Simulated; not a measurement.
# V8Ru8, PBE: a self-consistent calculation at fixed positions

Program: an electronic-structure code (development build), plane waves with its own PAW datasets. The cell is strained, with displaced atoms. It was generated, and needn't be a real material.

## Input

Lengths are in Å, energies in eV and positions fractional. Keys for the starting density, mixing and convergence are left out.

```yaml
crystal:
  lattice:
    - [6.116724, 3.064435, 0.065934]
    - [-0.004298, 6.137465, -0.025907]
    - [0.081036, -3.094639, 6.106359]
  atoms:
    - { symbol: V, position: [0.238201, 0.23586, 0.253085] }
    - { symbol: V, position: [0.279407, 0.72516, 0.272177] }
    - { symbol: V, position: [0.748651, 0.012893, 0.233741] }
    - { symbol: V, position: [0.747511, 0.22868, 0.736434] }
    - { symbol: V, position: [0.750299, 0.523866, 0.236117] }
    - { symbol: V, position: [0.759721, 0.766506, 0.76003] }
    - { symbol: V, position: [0.262799, 0.98764, 0.717285] }
    - { symbol: V, position: [0.228079, 0.48473, 0.790003] }
    - { symbol: Ru, position: [0.000951, 0.979451, 0.001557] }
    - { symbol: Ru, position: [0.990334, 0.507346, 0.031669] }
    - { symbol: Ru, position: [0.524649, 0.962881, 0.473784] }
    - { symbol: Ru, position: [0.470173, 0.259319, 0.009105] }
    - { symbol: Ru, position: [0.502243, 0.514376, 0.498131] }
    - { symbol: Ru, position: [0.49025, 0.774121, 0.000686] }
    - { symbol: Ru, position: [0.005954, 0.242981, 0.502556] }
    - { symbol: Ru, position: [0.016838, 0.75399, 0.529808] }
kpoints:
  mp_grid: { grid: [3, 4, 3], shift: [0.5, 0.0, 0.0] }
magnetization:
  spin_polarized: false
scf:
  occupations: { method: fermi_dirac }
  lower_state_search: "off"
hamiltonian:
  pseudopotentials: { kind: paw }
  xc: pbe
basis:
  ecutwfc: 420
```

## Result

- Free energy: -70330.6831 eV per cell, -4395.6677 eV per atom (its zero depends on the PAW datasets)
- Energy extrapolated to zero smearing: -70330.3084 eV per cell
- Valence electrons: 232
- k-points at the start of the run: 19
- Spin: not polarised

Electrons near each atom are the smooth valence density's integral over a sphere (radii in Å: V 1.40, Ru 1.40). The spheres may overlap, only waves up to 11 Å⁻¹ are summed, and the values aren't ionic charges.

| Atom | Electrons |
|---|---|
| V 1 | 12.44 |
| V 2 | 12.62 |
| V 3 | 12.45 |
| V 4 | 12.25 |
| V 5 | 12.61 |
| V 6 | 12.43 |
| V 7 | 12.55 |
| V 8 | 12.49 |
| Ru 9 | 15.30 |
| Ru 10 | 15.38 |
| Ru 11 | 15.39 |
| Ru 12 | 15.37 |
| Ru 13 | 15.28 |
| Ru 14 | 15.23 |
| Ru 15 | 15.25 |
| Ru 16 | 15.29 |

Long-wave Fourier components of the smooth valence density, as its integral over the cell times exp(-iG·r), in electrons:

| h k l | d, Å | Re | Im |
|---|---|---|---|
| 1 0 0 | 6.117 | 0.16 | -2.01 |
| 0 0 1 | 6.092 | 0.75 | -3.84 |
| 0 1 -1 | 5.040 | -2.02 | -5.87 |
| 1 1 0 | 5.008 | -4.45 | -0.02 |
| 1 1 -1 | 4.992 | -1.50 | 5.92 |
| 0 1 0 | 4.969 | 3.70 | 6.97 |
| 1 0 1 | 4.373 | 1.00 | 5.27 |
| 1 0 -1 | 4.262 | 0.55 | -4.84 |
| 1 -1 1 | 3.296 | 5.25 | -3.28 |
| 0 1 -2 | 3.295 | 1.83 | 5.80 |
| 2 1 0 | 3.284 | -2.42 | 4.33 |
| 1 1 1 | 3.270 | -12.1 | 9.94 |
| 1 1 -2 | 3.257 | 5.58 | -1.19 |
| 2 1 -1 | 3.256 | 12.9 | 0.79 |

This state isn't known to be the ground state.
